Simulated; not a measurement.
# V2P2, r2SCAN: a self-consistent calculation at fixed positions

Program: an electronic-structure code (development build), plane waves with its own PAW datasets. The cell is a known structure type with other elements put in, at an estimated volume. It was generated, and needn't be a real material.

## Input

Lengths are in Å, energies in eV and positions fractional. Keys for the starting density, mixing and convergence are left out.

```yaml
crystal:
  lattice:
    - [5.01332256, 2.50666128, 2.50666128]
    - [2.50666128, 5.01332256, 2.50666128]
    - [2.50666128, 2.50666128, 5.01332256]
  symmetry: { detect: false, time_reversal: true }
  atoms:
    - { symbol: V, position: [0.0, 0.0, 0.0], spin: 2.0 }
    - { symbol: V, position: [0.5, 0.5, 0.5], spin: -2.0 }
    - { symbol: P, position: [0.25, 0.25, 0.25] }
    - { symbol: P, position: [0.75, 0.75, 0.75] }
kpoints:
  mp_grid: { grid: [6, 6, 6], shift: [0.0, 0.0, 0.0] }
magnetization:
  spin_polarized: true
scf:
  occupations: { method: gaussian, width: 0.055 }
hamiltonian:
  pseudopotentials: { kind: paw }
  xc: r2scan
basis:
  ecutwfc: 500
```

## Result

- Free energy: -7354.8711 eV per cell, -1838.7178 eV per atom (its zero depends on the PAW datasets)
- Energy extrapolated to zero smearing: -7354.8701 eV per cell
- Valence electrons: 36
- k-points at the start of the run: 112
- Spin: collinear
- Total spin moment of the cell: about 0.0 μB

Electrons near each atom are the smooth valence density's integral over a sphere (radii in Å: V 1.40, P 1.39). The spheres may overlap, only waves up to 11 Å⁻¹ are summed, and the values aren't ionic charges. The spin moments are the program's own, from other spheres that don't overlap.

| Atom | Electrons | Spin moment, μB |
|---|---|---|
| V 1 | 12.15 | 1.69 |
| V 2 | 12.15 | -1.69 |
| P 3 | 4.79 | 0.00 |
| P 4 | 4.79 | 0.00 |

Long-wave Fourier components of the smooth valence density, as the integral over the cell of the density times exp(-iG·r), in electrons:

| h k l | d, Å | Re | Im |
|---|---|---|---|
| 0 1 1 | 2.894 | 12.9 | 0.00 |
| 1 0 1 | 2.894 | 12.9 | 0.00 |
| 1 1 0 | 2.894 | 12.9 | 0.00 |
| 2 2 2 | 2.894 | 12.9 | 0.00 |
| 1 1 2 | 2.507 | 16.6 | 0.00 |
| 1 2 1 | 2.507 | 16.5 | 0.00 |
| 2 1 1 | 2.507 | 16.5 | 0.00 |
| 0 1 -1 | 1.772 | 9.84 | 0.00 |
| 1 -1 0 | 1.772 | 9.95 | 0.00 |
| 1 0 -1 | 1.772 | 9.84 | 0.00 |
| 2 3 3 | 1.772 | 9.90 | 0.00 |
| 3 2 3 | 1.772 | 9.90 | 0.00 |
| 3 3 2 | 1.772 | 9.76 | 0.00 |
| 0 0 2 | 1.512 | 8.22 | 0.00 |

This state isn't known to be the ground state.
